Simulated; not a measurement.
# I6PdCs2, a composed functional +U: a self-consistent calculation at fixed positions

Program: an electronic-structure code (development build), plane waves with its own PAW datasets. The cell is a known structure type with other elements put in, at an estimated volume. It was generated, and needn't be a real material.

## Input

Lengths are in Å, energies in eV and positions fractional. Keys for the starting density, mixing and convergence are left out.

```yaml
crystal:
  lattice:
    - [0.0, 5.589809, 5.589809]
    - [5.589809, 0.0, 5.589809]
    - [5.589809, 5.589809, 0.0]
  atoms:
    - { symbol: I, position: [0.762, 0.238, 0.238] }
    - { symbol: I, position: [0.238, 0.762, 0.238] }
    - { symbol: I, position: [0.238, 0.762, 0.762] }
    - { symbol: I, position: [0.762, 0.238, 0.762] }
    - { symbol: I, position: [0.238, 0.238, 0.762] }
    - { symbol: I, position: [0.762, 0.762, 0.238] }
    - { symbol: Pd, position: [0.0, 0.0, 0.0] }
    - { symbol: Cs, position: [0.25, 0.25, 0.25] }
    - { symbol: Cs, position: [0.75, 0.75, 0.75] }
kpoints:
  mp_grid: { grid: [3, 3, 3], shift: [0.0, 0.0, 0.0] }
magnetization:
  spin_polarized: false
scf:
  occupations: { method: fermi_dirac }
  lower_state_search: "off"
hamiltonian:
  pseudopotentials: { kind: paw }
  xc: { exchange: r2scan, correlation: pbe }
  hubbard:
    projectors: all-electron-ortho-atomic
    sites: [{ species: Pd, l: d, u_eff: 1.78 }]
basis:
  ecutwfc: 500
```

## Result

- Free energy: -63529.6365 eV per cell, -7058.8485 eV per atom (its zero depends on the PAW datasets)
- Energy extrapolated to zero smearing: -63529.6184 eV per cell
- Valence electrons: 138
- k-points at the start of the run: 4
- Spin: not polarised

Electrons near each atom are the smooth valence density's integral over a sphere (radii in Å: I 1.40, Pd 1.40, Cs 1.40). The spheres may overlap, only waves up to 11 Å⁻¹ are summed, and the values aren't ionic charges.

| Atom | Electrons |
|---|---|
| I 1 | 15.10 |
| I 2 | 15.10 |
| I 3 | 15.10 |
| I 4 | 15.10 |
| I 5 | 15.10 |
| I 6 | 15.10 |
| Pd 7 | 17.36 |
| Cs 8 | 6.70 |
| Cs 9 | 6.70 |

Eigenvalues of the Hubbard occupation matrices (for one spin):

- Pd 7 4d: 0.75 0.75 0.99 0.99 0.99

Long-wave Fourier components of the smooth valence density, as its integral over the cell times exp(-iG·r), in electrons:

| h k l | d, Å | Re | Im |
|---|---|---|---|
| 0 0 1 | 6.455 | 22.9 | 0.00 |
| 0 1 0 | 6.455 | 22.9 | 0.00 |
| 1 0 0 | 6.455 | 22.9 | 0.00 |
| 1 1 1 | 6.455 | 22.9 | 0.00 |
| 0 1 1 | 5.590 | 32.0 | 0.00 |
| 1 0 1 | 5.590 | 32.0 | 0.00 |
| 1 1 0 | 5.590 | 32.0 | 0.00 |
| 0 1 -1 | 3.953 | -1.43 | 0.00 |
| 1 0 -1 | 3.953 | -1.43 | 0.00 |
| 1 1 2 | 3.953 | -1.43 | 0.00 |
| 1 2 1 | 3.953 | -1.43 | 0.00 |
| 1 -1 0 | 3.953 | -1.43 | 0.00 |
| 2 1 1 | 3.953 | -1.43 | 0.00 |
| 0 1 2 | 3.371 | 11.0 | 0.00 |

This state isn't known to be the ground state.
